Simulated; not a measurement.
# SbF6Na, PBE: a self-consistent calculation at fixed positions

Program: an electronic-structure code (development build), plane waves with its own PAW datasets. The cell is strained, with displaced atoms. It was generated, and needn't be a real material.

## Input

Lengths are in Å, energies in eV and positions fractional. Keys for the starting density, mixing and convergence are left out.

```yaml
crystal:
  lattice:
    - [-0.005335, 4.0931, 4.082383]
    - [4.10818, -0.013257, 4.090305]
    - [4.086519, 4.079361, 0.008404]
  atoms:
    - { symbol: Sb, position: [0.960576, 0.991817, 0.037336] }
    - { symbol: F, position: [0.815279, 0.217831, 0.206131] }
    - { symbol: F, position: [0.230021, 0.777842, 0.216755] }
    - { symbol: F, position: [0.212706, 0.763252, 0.80088] }
    - { symbol: F, position: [0.765729, 0.22183, 0.795064] }
    - { symbol: F, position: [0.243839, 0.204908, 0.777943] }
    - { symbol: F, position: [0.769724, 0.780862, 0.21527] }
    - { symbol: Na, position: [0.481691, 0.494448, 0.513237] }
kpoints:
  mp_grid: { grid: [4, 4, 4], shift: [0.5, 0.0, 0.5] }
magnetization:
  spin_polarized: false
scf:
  occupations: { method: fermi_dirac }
  lower_state_search: "off"
hamiltonian:
  pseudopotentials: { kind: paw }
  xc: pbe
basis:
  ecutwfc: 420
```

## Result

- Free energy: -12821.2689 eV per cell, -1602.6586 eV per atom (its zero depends on the PAW datasets)
- Energy extrapolated to zero smearing: -12821.2689 eV per cell
- Valence electrons: 66
- k-points at the start of the run: 32
- Spin: not polarised

Electrons near each atom are the smooth valence density's integral over a sphere (radii in Å: Sb 1.40, F 0.96, Na 1.40). The spheres may overlap, only waves up to 11 Å⁻¹ are summed, and the values aren't ionic charges.

| Atom | Electrons |
|---|---|
| Sb 1 | 16.01 |
| F 2 | 6.94 |
| F 3 | 6.79 |
| F 4 | 6.76 |
| F 5 | 6.82 |
| F 6 | 6.73 |
| F 7 | 6.95 |
| Na 8 | 8.38 |

Long-wave Fourier components of the smooth valence density, as its integral over the cell times exp(-iG·r), in electrons:

| h k l | d, Å | Re | Im |
|---|---|---|---|
| 0 1 0 | 4.741 | 10.7 | 0.53 |
| 1 0 0 | 4.729 | 9.86 | 1.23 |
| 1 1 1 | 4.721 | 9.01 | 0.05 |
| 0 0 1 | 4.708 | 12.7 | -1.91 |
| 0 1 1 | 4.100 | 31.2 | -2.28 |
| 1 0 1 | 4.093 | 30.8 | -0.98 |
| 1 1 0 | 4.082 | 30.1 | 3.97 |
| 1 -1 0 | 2.906 | 5.58 | 2.55 |
| 1 2 1 | 2.899 | 5.18 | 0.64 |
| 2 1 1 | 2.890 | 4.04 | 2.65 |
| 0 1 -1 | 2.890 | 5.62 | 3.43 |
| 1 1 2 | 2.887 | 6.01 | 0.25 |
| 1 0 -1 | 2.887 | 5.48 | 7.02 |
| 0 2 1 | 2.478 | -0.37 | -1.14 |

This state isn't known to be the ground state.
